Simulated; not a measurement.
# U2Se2O2, PBE: a self-consistent calculation at fixed positions

Program: an electronic-structure code (development build), plane waves with its own PAW datasets. The cell matches entry 1563684 of the Crystallography Open Database, at 1.029 times its volume per atom.

## Input

Lengths are in Å, energies in eV and positions fractional. Keys for the starting density, mixing and convergence are left out.

```yaml
crystal:
  lattice:
    - [3.93085388, 0.0, 0.0]
    - [0.0, 3.93085388, 0.0]
    - [0.0, 0.0, 7.03779933]
  atoms:
    - { symbol: U, position: [0.25, 0.25, 0.18984], spin: 2, spin_axis: [0.70803, 0.64566, 0.28604] }
    - { symbol: U, position: [0.75, 0.75, 0.81016], spin: 2, spin_axis: [0.83642, -0.52805, 0.14682] }
    - { symbol: Se, position: [0.25, 0.25, 0.6327] }
    - { symbol: Se, position: [0.75, 0.75, 0.3673] }
    - { symbol: O, position: [0.75, 0.25, 0.0] }
    - { symbol: O, position: [0.25, 0.75, 0.0] }
kpoints:
  mp_grid: { grid: [5, 5, 3], shift: [0.5, 0.5, 0.5] }
magnetization:
  noncollinear: true
  spin_orbit: false
scf:
  occupations: { method: cold, width: 0.0197 }
hamiltonian:
  pseudopotentials: { kind: paw }
  xc: pbe
basis:
  ecutwfc: 420
```

## Result

- Free energy: -40262.6168 eV per cell, -6710.4361 eV per atom (its zero depends on the PAW datasets)
- Energy extrapolated to zero smearing: -40262.6171 eV per cell
- Valence electrons: 72
- k-points at the start of the run: 12
- Spin: spinor wavefunctions
- Total spin moment of the cell: about (3.8, 0.3, 1.1) μB

Electrons near each atom are the smooth valence density's integral over a sphere (radii in Å: U 1.40, Se 1.40, O 0.95). The spheres may overlap, only waves up to 11 Å⁻¹ are summed, and the values aren't ionic charges. The spin moments are the program's own, under a smooth weight round each atom that overlaps its neighbours', so an atom can show some of a neighbour's spin and they needn't add up to the total.

| Atom | Electrons | Spin moment (x, y, z), μB |
|---|---|---|
| U 1 | 10.84 | 1.64, 0.13, 0.46 |
| U 2 | 10.84 | 1.64, 0.12, 0.46 |
| Se 3 | 15.09 | -0.05, 0.00, -0.01 |
| Se 4 | 15.09 | -0.05, 0.00, -0.01 |
| O 5 | 5.71 | 0.04, 0.00, 0.01 |
| O 6 | 5.71 | 0.04, 0.00, 0.01 |

Long-wave Fourier components of the smooth valence density, as the integral over the cell of the density times exp(-iG·r), in electrons:

| h k l | d, Å | Re | Im |
|---|---|---|---|
| 0 0 1 | 7.038 | -0.06 | 0.00 |
| 0 0 2 | 3.519 | -2.69 | 0.00 |
| 0 1 1 | 3.432 | 5.15 | 0.00 |
| 0 1 -1 | 3.432 | -5.15 | 0.00 |
| 1 0 1 | 3.432 | 5.15 | 0.00 |
| 1 0 -1 | 3.432 | -5.15 | 0.00 |
| 1 1 0 | 2.780 | -21.8 | 0.00 |
| 1 -1 0 | 2.780 | 21.8 | 0.00 |
| 0 1 2 | 2.622 | -25.6 | 0.00 |
| 0 1 -2 | 2.622 | 25.6 | 0.00 |
| 1 0 2 | 2.622 | -25.6 | 0.00 |
| 1 0 -2 | 2.622 | 25.6 | 0.00 |
| 1 1 1 | 2.585 | 18.2 | 0.00 |
| 1 1 -1 | 2.585 | 18.2 | 0.00 |

A later search on this cell and these settings reached a state 2.5 meV per atom lower, so the state above isn't the ground state. An open f shell has many self-consistent states, and a run often ends in a higher one.
